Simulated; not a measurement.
# Co4I8, PBE: a self-consistent calculation at fixed positions

Program: an electronic-structure code (development build), plane waves with its own PAW datasets. The cell is strained, with displaced atoms. It was generated, and needn't be a real material.

## Input

Lengths are in Å, energies in eV and positions fractional. Keys for the starting density, mixing and convergence are left out.

```yaml
crystal:
  lattice:
    - [5.897817, 3.517308, -0.087029]
    - [-3.858989, 6.908368, 0.087687]
    - [-0.109886, 0.021573, 6.588824]
  atoms:
    - { symbol: Co, position: [0.998541, 0.982532, 0.021646] }
    - { symbol: Co, position: [0.997903, 0.515532, 0.015075] }
    - { symbol: Co, position: [0.498556, 0.714499, 0.001934] }
    - { symbol: Co, position: [0.508198, 0.247711, 0.97015] }
    - { symbol: I, position: [0.162933, 0.261059, 0.256607] }
    - { symbol: I, position: [0.174345, 0.725057, 0.211061] }
    - { symbol: I, position: [0.685301, 0.976562, 0.269719] }
    - { symbol: I, position: [0.657888, 0.497377, 0.260048] }
    - { symbol: I, position: [0.327281, 0.500361, 0.729667] }
    - { symbol: I, position: [0.345682, 0.00665, 0.728693] }
    - { symbol: I, position: [0.825916, 0.253915, 0.70259] }
    - { symbol: I, position: [0.852124, 0.77372, 0.738443] }
kpoints:
  mp_grid: { grid: [3, 3, 3], shift: [0.5, 0.0, 0.5] }
magnetization:
  spin_polarized: false
scf:
  occupations: { method: fermi_dirac }
  lower_state_search: "off"
hamiltonian:
  pseudopotentials: { kind: paw }
  xc: pbe
basis:
  ecutwfc: 420
```

## Result

- Free energy: -80604.4734 eV per cell, -6717.0395 eV per atom (its zero depends on the PAW datasets)
- Energy extrapolated to zero smearing: -80604.1471 eV per cell
- Valence electrons: 204
- k-points at the start of the run: 14
- Spin: not polarised

Electrons near each atom are the smooth valence density's integral over a sphere (radii in Å: Co 1.39, I 1.40). The spheres may overlap, only waves up to 11 Å⁻¹ are summed, and the values aren't ionic charges.

| Atom | Electrons |
|---|---|
| Co 1 | 16.15 |
| Co 2 | 16.27 |
| Co 3 | 16.20 |
| Co 4 | 16.04 |
| I 5 | 15.01 |
| I 6 | 15.13 |
| I 7 | 15.02 |
| I 8 | 15.05 |
| I 9 | 15.02 |
| I 10 | 15.02 |
| I 11 | 15.01 |
| I 12 | 15.03 |

Long-wave Fourier components of the smooth valence density, as the integral over the cell of the density times exp(-iG·r), in electrons:

| h k l | d, Å | Re | Im |
|---|---|---|---|
| 0 1 0 | 7.908 | -5.08 | 3.97 |
| 1 0 0 | 6.862 | 0.93 | 0.97 |
| 0 0 1 | 6.586 | 53.5 | -1.13 |
| 1 1 0 | 5.258 | 3.91 | 10.0 |
| 0 1 1 | 5.119 | 0.06 | 14.3 |
| 1 -1 0 | 5.111 | 3.05 | 1.91 |
| 0 1 -1 | 5.005 | -9.34 | 5.36 |
| 1 0 -1 | 4.815 | 0.86 | 1.12 |
| 1 0 1 | 4.691 | 2.77 | -11.2 |
| 1 1 -1 | 4.119 | 9.62 | 4.97 |
| 1 -1 -1 | 4.106 | -6.21 | -2.69 |
| 1 1 1 | 4.100 | -0.37 | 5.92 |
| 1 -1 1 | 3.973 | 8.86 | -9.72 |
| 0 2 0 | 3.954 | 1.49 | -1.14 |

This state isn't known to be the ground state. Spin polarisation was switched off, and a magnetic state may lie much lower.
